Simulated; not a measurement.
# P3Ag3Ca3, r2SCAN: a self-consistent calculation at fixed positions

Program: an electronic-structure code (development build), plane waves with its own PAW datasets. The cell is a crystal's, with a point defect. It was generated, and needn't be a real material. It carries a charge of -2 e.

## Input

Lengths are in Å, energies in eV and positions fractional. Keys for the starting density, mixing and convergence are left out.

```yaml
crystal:
  lattice:
    - [6.927319, -0.108306, 0.153408]
    - [-3.557455, 6.075208, -0.022163]
    - [0.090891, 0.037314, 4.052981]
  atoms:
    - { symbol: P, position: [0.378667, 0.68664, 0.01505] }
    - { symbol: P, position: [0.637146, 0.32657, 0.008398] }
    - { symbol: Ag, position: [0.286049, 0.024026, 0.928765] }
    - { symbol: Ag, position: [0.734718, 0.725781, 0.056156] }
    - { symbol: P, position: [0.982328, 0.24119, 0.968497] }
    - { symbol: Ca, position: [0.616803, 0.033747, 0.473543] }
    - { symbol: Ca, position: [0.415619, 0.393582, 0.543432] }
    - { symbol: Ca, position: [0.965103, 0.578749, 0.484553] }
    - { symbol: Ag, position: [0.997582, 0.96125, 0.482158] }
kpoints:
  mp_grid: { grid: [3, 3, 5], shift: [0.5, 0.0, 0.5] }
magnetization:
  spin_polarized: false
scf:
  occupations: { method: gaussian, width: 0.0678 }
  lower_state_search: "off"
hamiltonian:
  pseudopotentials: { kind: paw }
  xc: r2scan
total_charge: -2
basis:
  ecutwfc: 500
```

## Result

- Free energy: -30532.9093 eV per cell, -3392.5455 eV per atom (its zero depends on the PAW datasets)
- Energy extrapolated to zero smearing: -30532.9053 eV per cell
- Valence electrons: 104
- k-points at the start of the run: 23
- Spin: not polarised

Electrons near each atom are the smooth valence density's integral over a sphere (radii in Å: P 1.39, Ag 1.40, Ca 1.40). The spheres may overlap, only waves up to 11 Å⁻¹ are summed, and the values aren't ionic charges.

| Atom | Electrons |
|---|---|
| P 1 | 4.71 |
| P 2 | 5.04 |
| Ag 3 | 18.48 |
| Ag 4 | 18.54 |
| P 5 | 4.48 |
| Ca 6 | 8.73 |
| Ca 7 | 8.78 |
| Ca 8 | 8.71 |
| Ag 9 | 18.48 |

Long-wave Fourier components of the smooth valence density, as the integral over the cell of the density times exp(-iG·r), in electrons:

| h k l | d, Å | Re | Im |
|---|---|---|---|
| 1 -1 0 | 6.083 | 24.0 | -20.3 |
| 0 1 0 | 6.018 | 21.9 | 11.6 |
| 1 0 0 | 5.918 | 4.73 | 4.46 |
| 0 0 1 | 4.049 | 0.88 | -0.18 |
| 1 -2 0 | 3.520 | 4.91 | -21.5 |
| 2 -1 0 | 3.460 | -3.75 | 3.70 |
| 1 1 0 | 3.424 | -7.57 | -2.81 |
| 1 0 1 | 3.419 | -2.76 | -4.48 |
| 1 -1 1 | 3.418 | 6.15 | -9.37 |
| 0 1 1 | 3.390 | 6.91 | 10.8 |
| 0 1 -1 | 3.330 | -8.25 | 3.86 |
| 1 -1 -1 | 3.325 | -4.40 | -2.26 |
| 1 0 -1 | 3.270 | -26.4 | 1.56 |
| 2 -2 0 | 3.042 | 15.8 | -6.28 |

This state isn't known to be the ground state.
